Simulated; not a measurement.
# La2Fe2As2O2, a composed functional: a self-consistent calculation at fixed positions

Program: an electronic-structure code (development build), plane waves with its own PAW datasets. The cell is strained, with displaced atoms. It was generated, and needn't be a real material.

## Input

Lengths are in Å, energies in eV and positions fractional. Keys for the starting density, mixing and convergence are left out.

```yaml
crystal:
  lattice:
    - [4.025916, -0.011287, -0.011052]
    - [-0.011287, 4.043731, 0.024119]
    - [-0.02394, 0.052245, 8.755725]
  atoms:
    - { symbol: La, position: [0.262095, 0.240982, 0.134949] }
    - { symbol: La, position: [0.753636, 0.763795, 0.854383] }
    - { symbol: Fe, position: [0.741125, 0.246617, 0.50127] }
    - { symbol: Fe, position: [0.247928, 0.75246, 0.503662] }
    - { symbol: As, position: [0.25943, 0.244218, 0.649061] }
    - { symbol: As, position: [0.742739, 0.737714, 0.34939] }
    - { symbol: O, position: [0.768524, 0.251478, 0.998429] }
    - { symbol: O, position: [0.260074, 0.751717, 0.996061] }
kpoints:
  mp_grid: { grid: [5, 5, 2], shift: [0.5, 0.0, 0.5] }
magnetization:
  spin_polarized: true
scf:
  occupations: { method: fermi_dirac }
hamiltonian:
  pseudopotentials: { kind: paw }
  xc: { exchange: r2scan, correlation: pbesol }
basis:
  ecutwfc: 500
```

## Result

- Free energy: -32420.6577 eV per cell, -4052.5822 eV per atom (its zero depends on the PAW datasets)
- Energy extrapolated to zero smearing: -32420.6048 eV per cell
- Valence electrons: 96
- k-points at the start of the run: 25
- Spin: collinear
- Total spin moment of the cell: about 0.0 μB

Electrons near each atom are the smooth valence density's integral over a sphere (radii in Å: La 1.40, Fe 1.40, As 1.40, O 0.95). The spheres may overlap, only waves up to 11 Å⁻¹ are summed, and the values aren't ionic charges. The spin moments are the program's own, from other spheres that don't overlap.

| Atom | Electrons | Spin moment, μB |
|---|---|---|
| La 1 | 8.28 | 0.00 |
| La 2 | 8.27 | 0.00 |
| Fe 3 | 15.69 | 2.74 |
| Fe 4 | 15.68 | -2.76 |
| As 5 | 14.50 | 0.00 |
| As 6 | 14.43 | 0.00 |
| O 7 | 5.79 | -0.01 |
| O 8 | 5.79 | 0.01 |

Long-wave Fourier components of the smooth valence density, as its integral over the cell times exp(-iG·r), in electrons:

| h k l | d, Å | Re | Im |
|---|---|---|---|
| 0 0 1 | 8.755 | -23.4 | 1.00 |
| 0 0 2 | 4.378 | 27.6 | -0.70 |
| 0 1 0 | 4.043 | 0.88 | -0.04 |
| 1 0 0 | 4.026 | -1.86 | -0.02 |
| 0 1 1 | 3.688 | 10.2 | 1.02 |
| 1 0 -1 | 3.665 | -9.09 | -0.47 |
| 0 1 -1 | 3.654 | -9.58 | -1.38 |
| 1 0 1 | 3.650 | 11.7 | 0.09 |
| 0 1 2 | 2.988 | -26.3 | -1.71 |
| 1 0 -2 | 2.971 | 27.1 | -1.26 |
| 1 0 2 | 2.955 | -26.8 | -0.21 |
| 0 1 -2 | 2.953 | 26.9 | 0.28 |
| 0 0 3 | 2.918 | -1.21 | 1.11 |
| 1 -1 0 | 2.861 | -4.15 | -1.50 |

This state isn't known to be the ground state.
